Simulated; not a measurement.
# Ba4Te16Al8, a composed functional: a self-consistent calculation at fixed positions

Program: an electronic-structure code (development build), plane waves with its own PAW datasets. The cell is a slab in vacuum. It was generated, and needn't be a real material.

## Input

Lengths are in Å, energies in eV and positions fractional. Keys for the starting density, mixing and convergence are left out.

```yaml
crystal:
  lattice:
    - [7.129953, 0.0, 0.0]
    - [-0.514264, 8.546886, 0.0]
    - [0.0, 0.0, 32.53547992]
  atoms:
    - { symbol: Ba, position: [0.030985, 0.243706, 0.35071369] }
    - { symbol: Ba, position: [0.087373, 0.210943, 0.6094621] }
    - { symbol: Ba, position: [0.058209, 0.730683, 0.47871032] }
    - { symbol: Ba, position: [0.123387, 0.699362, 0.73868445] }
    - { symbol: Te, position: [0.76546, 0.905295, 0.30630898] }
    - { symbol: Te, position: [0.830274, 0.892527, 0.56889808] }
    - { symbol: Te, position: [0.750533, 0.419085, 0.26125325] }
    - { symbol: Te, position: [0.820107, 0.391692, 0.52392568] }
    - { symbol: Te, position: [0.782595, 0.575396, 0.39508335] }
    - { symbol: Te, position: [0.845227, 0.553555, 0.65036563] }
    - { symbol: Te, position: [0.802891, 0.073338, 0.4331344] }
    - { symbol: Te, position: [0.870007, 0.049417, 0.69489416] }
    - { symbol: Te, position: [0.292351, 0.897812, 0.39512618] }
    - { symbol: Te, position: [0.343554, 0.879059, 0.65218163] }
    - { symbol: Te, position: [0.30582, 0.388975, 0.43734577] }
    - { symbol: Te, position: [0.345126, 0.371022, 0.69509507] }
    - { symbol: Te, position: [0.262573, 0.57794, 0.3097019] }
    - { symbol: Te, position: [0.3399, 0.569657, 0.56515629] }
    - { symbol: Te, position: [0.265248, 0.089249, 0.26360035] }
    - { symbol: Te, position: [0.312222, 0.059389, 0.52300445] }
    - { symbol: Al, position: [0.020615, 0.733945, 0.35023632] }
    - { symbol: Al, position: [0.094778, 0.714107, 0.60805493] }
    - { symbol: Al, position: [0.055603, 0.211896, 0.48194828] }
    - { symbol: Al, position: [0.115997, 0.198244, 0.73874675] }
    - { symbol: Al, position: [0.533542, 0.739383, 0.34941087] }
    - { symbol: Al, position: [0.586796, 0.724819, 0.61061228] }
    - { symbol: Al, position: [0.55699, 0.224169, 0.48061743] }
    - { symbol: Al, position: [0.626071, 0.190181, 0.73698448] }
kpoints:
  mp_grid: { grid: [3, 2, 1], shift: [0.0, 0.5, 0.0] }
magnetization:
  spin_polarized: false
scf:
  occupations: { method: fermi_dirac, width: 0.0166 }
  lower_state_search: "off"
hamiltonian:
  pseudopotentials: { kind: paw }
  xc: { exchange: r2scan, correlation: pbe }
efield:
  axis: 3
  dipole_correction: true
basis:
  ecutwfc: 500
```

## Result

- Free energy: -140107.1155 eV per cell, -5003.8256 eV per atom (its zero depends on the PAW datasets)
- Energy extrapolated to zero smearing: -140107.1074 eV per cell
- Valence electrons: 320
- k-points at the start of the run: 3
- Spin: not polarised

Electrons near each atom are the smooth valence density's integral over a sphere (radii in Å: Ba 1.40, Te 1.40, Al 1.40). The spheres may overlap, only waves up to 11 Å⁻¹ are summed, and the values aren't ionic charges.

| Atom | Electrons |
|---|---|
| Ba 1 | 7.31 |
| Ba 2 | 7.32 |
| Ba 3 | 7.31 |
| Ba 4 | 7.28 |
| Te 5 | 14.13 |
| Te 6 | 14.21 |
| Te 7 | 13.80 |
| Te 8 | 14.18 |
| Te 9 | 14.21 |
| Te 10 | 14.20 |
| Te 11 | 14.19 |
| Te 12 | 14.28 |
| Te 13 | 14.18 |
| Te 14 | 14.23 |
| Te 15 | 14.17 |
| Te 16 | 14.19 |
| Te 17 | 14.17 |
| Te 18 | 14.21 |
| Te 19 | 13.83 |
| Te 20 | 14.24 |
| Al 21 | 1.98 |
| Al 22 | 2.03 |
| Al 23 | 1.97 |
| Al 24 | 1.90 |
| Al 25 | 1.97 |
| Al 26 | 2.02 |
| Al 27 | 1.92 |
| Al 28 | 1.72 |

Long-wave Fourier components of the smooth valence density, as its integral over the cell times exp(-iG·r), in electrons:

| h k l | d, Å | Re | Im |
|---|---|---|---|
| 0 0 1 | 32.535 | -196 | -9.09 |
| 0 0 2 | 16.268 | -10.4 | -2.19 |
| 0 0 3 | 10.845 | 64.6 | 11.2 |
| 0 1 0 | 8.547 | 0.63 | -0.17 |
| 0 1 1 | 8.266 | -3.28 | -2.44 |
| 0 1 -1 | 8.266 | 2.10 | -5.78 |
| 0 0 4 | 8.134 | 8.18 | 4.63 |
| 0 1 2 | 7.566 | 0.83 | 0.30 |
| 0 1 -2 | 7.566 | 0.18 | 0.11 |
| 1 0 0 | 7.117 | 26.8 | -14.7 |
| 1 0 1 | 6.953 | -8.83 | 13.8 |
| 1 0 -1 | 6.953 | -24.9 | 2.13 |
| 0 1 3 | 6.713 | -7.97 | 20.5 |
| 0 1 -3 | 6.713 | 5.92 | 26.6 |

This state isn't known to be the ground state.
